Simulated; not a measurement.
# Eu4Zn4P6, PBE: a self-consistent calculation at fixed positions

Program: an electronic-structure code (development build), plane waves with its own PAW datasets. The cell matches entry 1562572 of the Crystallography Open Database, at 1.013 times its volume per atom.

## Input

Lengths are in Å, energies in eV and positions fractional. Keys for the starting density, mixing and convergence are left out.

```yaml
crystal:
  lattice:
    - [0.0, 4.144314, 0.0]
    - [7.859145, -2.072157, 0.0]
    - [-0.935184, 2.072157, -9.307149]
  atoms:
    - { symbol: Eu, position: [0.26968, 0.87225, 0.33289] }
    - { symbol: Eu, position: [0.73032, 0.12775, 0.66711] }
    - { symbol: Eu, position: [0.39134, 0.73487, 0.95219] }
    - { symbol: Eu, position: [0.60866, 0.26513, 0.04781] }
    - { symbol: Zn, position: [0.04032, 0.76446, 0.68382] }
    - { symbol: Zn, position: [0.95968, 0.23554, 0.31618] }
    - { symbol: Zn, position: [0.40964, 0.47103, 0.65175] }
    - { symbol: Zn, position: [0.59036, 0.52897, 0.34825] }
    - { symbol: P, position: [0.0711, 0.0251, 0.8829] }
    - { symbol: P, position: [0.9289, 0.9749, 0.1171] }
    - { symbol: P, position: [0.151, 0.5058, 0.2038] }
    - { symbol: P, position: [0.849, 0.4942, 0.7962] }
    - { symbol: P, position: [0.3875, 0.2349, 0.4599] }
    - { symbol: P, position: [0.6125, 0.7651, 0.5401] }
kpoints:
  mp_grid: { grid: [5, 3, 2], shift: [0.5, 0.5, 0.5] }
magnetization:
  spin_polarized: false
scf:
  occupations: { method: fermi_dirac }
  lower_state_search: "off"
hamiltonian:
  pseudopotentials: { kind: paw }
  xc: pbe
basis:
  ecutwfc: 420
```

## Result

- Free energy: -52861.6937 eV per cell, -3775.8353 eV per atom (its zero depends on the PAW datasets)
- Energy extrapolated to zero smearing: -52859.9654 eV per cell
- Valence electrons: 146
- k-points at the start of the run: 15
- Spin: not polarised

Electrons near each atom are the smooth valence density's integral over a sphere (radii in Å: Eu 1.40, Zn 1.40, P 1.39). The spheres may overlap, only waves up to 11 Å⁻¹ are summed, and the values aren't ionic charges.

| Atom | Electrons |
|---|---|
| Eu 1 | 14.74 |
| Eu 2 | 14.74 |
| Eu 3 | 14.72 |
| Eu 4 | 14.72 |
| Zn 5 | 11.35 |
| Zn 6 | 11.35 |
| Zn 7 | 11.33 |
| Zn 8 | 11.33 |
| P 9 | 4.57 |
| P 10 | 4.57 |
| P 11 | 4.57 |
| P 12 | 4.57 |
| P 13 | 4.60 |
| P 14 | 4.60 |

Long-wave Fourier components of the smooth valence density, as its integral over the cell times exp(-iG·r), in electrons:

| h k l | d, Å | Re | Im |
|---|---|---|---|
| 0 0 1 | 9.307 | -7.54 | 0.00 |
| 0 1 0 | 7.820 | -0.99 | 0.00 |
| 0 1 -1 | 6.306 | 9.62 | 0.00 |
| 0 1 1 | 5.712 | -6.01 | 0.00 |
| 0 0 2 | 4.654 | -11.2 | 0.00 |
| 0 1 -2 | 4.187 | 14.7 | 0.00 |
| 1 0 0 | 3.937 | -14.7 | 0.00 |
| 1 -1 1 | 3.937 | -14.7 | 0.00 |
| 0 2 0 | 3.910 | -19.3 | 0.00 |
| 1 0 1 | 3.896 | -12.2 | 0.00 |
| 1 -1 0 | 3.896 | -12.2 | 0.00 |
| 0 1 2 | 3.834 | -12.6 | 0.00 |
| 0 2 -1 | 3.741 | -26.5 | 0.00 |
| 0 2 1 | 3.482 | -1.13 | 0.00 |

This state isn't known to be the ground state.
